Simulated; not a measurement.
# Ba5Cd2Sb4O2, revPBE: a self-consistent calculation at fixed positions

Program: an electronic-structure code (development build), plane waves with its own PAW datasets. The cell is strained, with displaced atoms. It was generated, and needn't be a real material.

## Input

Lengths are in Å, energies in eV and positions fractional. Keys for the starting density, mixing and convergence are left out.

```yaml
crystal:
  lattice:
    - [0.003625, 4.878598, 0.081446]
    - [8.619698, -2.432956, -0.007589]
    - [-0.377889, 2.290035, -9.396303]
  atoms:
    - { symbol: Ba, position: [0.031391, 0.358338, 0.299281] }
    - { symbol: Ba, position: [0.983084, 0.655389, 0.705939] }
    - { symbol: Ba, position: [0.310598, 0.947186, 0.350081] }
    - { symbol: Ba, position: [0.702166, 0.062842, 0.642436] }
    - { symbol: Ba, position: [0.002323, 0.998189, 0.002471] }
    - { symbol: Cd, position: [0.277273, 0.408645, 0.859071] }
    - { symbol: Cd, position: [0.74342, 0.600705, 0.12052] }
    - { symbol: Sb, position: [0.384847, 0.717591, 0.992849] }
    - { symbol: Sb, position: [0.634264, 0.280862, 0.007377] }
    - { symbol: Sb, position: [0.404387, 0.336614, 0.565348] }
    - { symbol: Sb, position: [0.607156, 0.649507, 0.436638] }
    - { symbol: O, position: [0.103514, 0.943465, 0.694042] }
    - { symbol: O, position: [0.874369, 0.052931, 0.318325] }
kpoints:
  mp_grid: { grid: [4, 2, 2], shift: [0.5, 0.0, 0.0] }
magnetization:
  spin_polarized: false
scf:
  occupations: { method: fermi_dirac, width: 0.0532 }
  lower_state_search: "off"
hamiltonian:
  pseudopotentials: { kind: paw }
  xc: revpbe
basis:
  ecutwfc: 420
```

## Result

- Free energy: -73414.6987 eV per cell, -5647.2845 eV per atom (its zero depends on the PAW datasets)
- Energy extrapolated to zero smearing: -73414.6987 eV per cell
- Valence electrons: 162
- k-points at the start of the run: 8
- Spin: not polarised

Electrons near each atom are the smooth valence density's integral over a sphere (radii in Å: Ba 1.40, Cd 1.40, Sb 1.40, O 0.95). The spheres may overlap, only waves up to 11 Å⁻¹ are summed, and the values aren't ionic charges.

| Atom | Electrons |
|---|---|
| Ba 1 | 7.39 |
| Ba 2 | 7.41 |
| Ba 3 | 7.39 |
| Ba 4 | 7.38 |
| Ba 5 | 7.39 |
| Cd 6 | 18.73 |
| Cd 7 | 18.74 |
| Sb 8 | 13.21 |
| Sb 9 | 13.17 |
| Sb 10 | 13.16 |
| Sb 11 | 13.13 |
| O 12 | 5.55 |
| O 13 | 5.55 |

Long-wave Fourier components of the smooth valence density, as its integral over the cell times exp(-iG·r), in electrons:

| h k l | d, Å | Re | Im |
|---|---|---|---|
| 0 0 1 | 9.432 | 16.7 | 1.68 |
| 0 1 0 | 8.613 | -26.7 | 0.36 |
| 0 1 -1 | 6.504 | -26.0 | 3.99 |
| 0 1 1 | 6.225 | -3.10 | 1.34 |
| 0 0 2 | 4.716 | 22.6 | 0.07 |
| 1 0 0 | 4.601 | -16.8 | 2.07 |
| 1 -1 0 | 4.574 | 28.5 | -1.44 |
| 1 -1 1 | 4.533 | -12.5 | 1.89 |
| 1 0 1 | 4.508 | 26.3 | 0.34 |
| 0 2 0 | 4.307 | 0.80 | -1.60 |
| 0 1 -2 | 4.215 | -16.1 | 2.06 |
| 0 1 2 | 4.062 | -3.95 | 0.60 |
| 0 2 -1 | 3.984 | 13.7 | -0.41 |
| 0 2 1 | 3.854 | -26.9 | -1.11 |

This state isn't known to be the ground state.
